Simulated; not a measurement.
# C2NH7, PBE: a self-consistent calculation at fixed positions

Program: an electronic-structure code (development build), plane waves with its own PAW datasets. The system is an isolated atom, molecule or cluster in a periodic box.

## Input

Lengths are in Å, energies in eV and positions fractional. Keys for the starting density, mixing and convergence are left out.

```yaml
crystal:
  lattice:
    - [11.470067, 0.0, 0.0]
    - [0.0, 12.205218, 0.0]
    - [0.0, 0.0, 11.583933]
  atoms:
    - { symbol: C, position: [0.542224365, 0.429533153, 0.545410339] }
    - { symbol: C, position: [0.481100073, 0.48469419, 0.446915549] }
    - { symbol: "N", position: [0.425366648, 0.58216113, 0.488783215] }
    - { symbol: H, position: [0.576291151, 0.484850229, 0.608816204] }
    - { symbol: H, position: [0.472445811, 0.37626994, 0.587371331] }
    - { symbol: H, position: [0.604932833, 0.371271295, 0.508521379] }
    - { symbol: H, position: [0.420846489, 0.42808742, 0.409181524] }
    - { symbol: H, position: [0.545678037, 0.510542439, 0.391183796] }
    - { symbol: H, position: [0.395067167, 0.626131073, 0.418554419] }
    - { symbol: H, position: [0.483114716, 0.628728705, 0.528522558] }
kpoints:
  mp_grid: { grid: [1, 1, 1], shift: [0.0, 0.0, 0.0] }
magnetization:
  spin_polarized: false
scf:
  occupations: { method: fermi_dirac, width: 0.0681 }
  lower_state_search: "off"
hamiltonian:
  pseudopotentials: { kind: paw }
  xc: pbe
basis:
  ecutwfc: 420
```

## Result

- Free energy: -998.2839 eV per cell, -99.8284 eV per atom (its zero depends on the PAW datasets)
- Energy extrapolated to zero smearing: -998.2839 eV per cell
- Valence electrons: 20
- k-points at the start of the run: 1
- Spin: not polarised

Electrons near each atom are the smooth valence density's integral over a sphere (radii in Å: C 1.06, N 1.02, H 0.66). The spheres may overlap, only waves up to 11 Å⁻¹ are summed, and the values aren't ionic charges.

| Atom | Electrons |
|---|---|
| C 1 | 4.64 |
| C 2 | 4.92 |
| N 3 | 5.52 |
| H 4 | 0.90 |
| H 5 | 0.82 |
| H 6 | 0.87 |
| H 7 | 0.91 |
| H 8 | 0.98 |
| H 9 | 0.94 |
| H 10 | 1.03 |

Long-wave Fourier components of the smooth valence density, as its integral over the cell times exp(-iG·r), in electrons:

| h k l | d, Å | Re | Im |
|---|---|---|---|
| 0 1 0 | 12.205 | -17.2 | -0.09 |
| 0 0 1 | 11.584 | -18.1 | -0.69 |
| 1 0 0 | 11.470 | -17.9 | -1.74 |
| 0 1 1 | 8.402 | 16.5 | 0.67 |
| 0 1 -1 | 8.402 | 14.6 | -0.87 |
| 1 1 0 | 8.358 | 17.5 | 1.63 |
| 1 -1 0 | 8.358 | 13.3 | 1.18 |
| 1 0 1 | 8.150 | 15.2 | 2.31 |
| 1 0 -1 | 8.150 | 17.3 | 1.09 |
| 1 1 1 | 6.778 | -15.9 | -2.11 |
| 1 1 -1 | 6.778 | -16.0 | -0.77 |
| 1 -1 1 | 6.778 | -10.2 | -2.10 |
| 1 -1 -1 | 6.778 | -13.7 | -0.62 |
| 0 2 0 | 6.103 | 10.4 | 0.27 |

This state isn't known to be the ground state.
